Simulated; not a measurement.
# Tl12Al, r2SCAN: a self-consistent calculation at fixed positions

Program: an electronic-structure code (development build), plane waves with its own PAW datasets. The cell is a known structure type with other elements put in, at an estimated volume. It was generated, and needn't be a real material.

## Input

Lengths are in Å, energies in eV and positions fractional. Keys for the starting density, mixing and convergence are left out.

```yaml
crystal:
  lattice:
    - [0.0, 0.0, 6.326738]
    - [5.407338, -5.407338, 3.163369]
    - [5.407338, 5.407338, -3.163369]
  atoms:
    - { symbol: Tl, position: [0.0, 0.353, 0.353] }
    - { symbol: Tl, position: [0.353, 0.647, 0.353] }
    - { symbol: Tl, position: [0.0, 0.647, 0.647] }
    - { symbol: Tl, position: [0.647, 0.353, 0.647] }
    - { symbol: Al, position: [0.0, 0.0, 0.0] }
    - { symbol: Tl, position: [0.5, 0.785, 0.785] }
    - { symbol: Tl, position: [0.285, 0.215, 0.785] }
    - { symbol: Tl, position: [0.5, 0.215, 0.215] }
    - { symbol: Tl, position: [0.715, 0.785, 0.215] }
    - { symbol: Tl, position: [0.5, 0.0, 0.5] }
    - { symbol: Tl, position: [0.5, 0.5, 0.0] }
    - { symbol: Tl, position: [0.0, 0.0, 0.5] }
    - { symbol: Tl, position: [0.0, 0.5, 0.0] }
kpoints:
  mp_grid: { grid: [4, 3, 3], shift: [0.5, 0.5, 0.5] }
magnetization:
  spin_polarized: false
scf:
  occupations: { method: fermi_dirac }
  lower_state_search: "off"
hamiltonian:
  pseudopotentials: { kind: paw }
  xc: r2scan
basis:
  ecutwfc: 500
```

## Result

- Free energy: -138040.6267 eV per cell, -10618.5097 eV per atom (its zero depends on the PAW datasets)
- Energy extrapolated to zero smearing: -138040.5403 eV per cell
- Valence electrons: 159
- k-points at the start of the run: 12
- Spin: not polarised

Electrons near each atom are the smooth valence density's integral over a sphere (radii in Å: Tl 1.40, Al 1.40). The spheres may overlap, only waves up to 11 Å⁻¹ are summed, and the values aren't ionic charges.

| Atom | Electrons |
|---|---|
| Tl 1 | 11.27 |
| Tl 2 | 11.27 |
| Tl 3 | 11.27 |
| Tl 4 | 11.27 |
| Al 5 | 1.53 |
| Tl 6 | 11.30 |
| Tl 7 | 11.31 |
| Tl 8 | 11.30 |
| Tl 9 | 11.31 |
| Tl 10 | 11.34 |
| Tl 11 | 11.34 |
| Tl 12 | 11.34 |
| Tl 13 | 11.34 |

Long-wave Fourier components of the smooth valence density, as its integral over the cell times exp(-iG·r), in electrons:

| h k l | d, Å | Re | Im |
|---|---|---|---|
| 0 0 1 | 7.647 | -15.6 | 0.00 |
| 0 1 0 | 7.647 | -15.6 | 0.00 |
| 1 0 0 | 5.461 | -15.4 | 0.00 |
| 1 0 -1 | 5.461 | -15.4 | 0.00 |
| 1 1 0 | 5.461 | -15.4 | 0.00 |
| 1 1 -1 | 5.461 | -15.5 | 0.00 |
| 0 1 1 | 5.407 | -22.9 | 0.00 |
| 0 1 -1 | 5.407 | -22.9 | 0.00 |
| 1 1 1 | 3.842 | -2.31 | 0.00 |
| 1 2 0 | 3.842 | -2.31 | 0.00 |
| 1 -1 -1 | 3.842 | -2.31 | 0.00 |
| 1 0 1 | 3.842 | -2.31 | 0.00 |
| 1 0 -2 | 3.842 | -2.31 | 0.00 |
| 1 1 -2 | 3.842 | -2.30 | 0.00 |

This state isn't known to be the ground state.
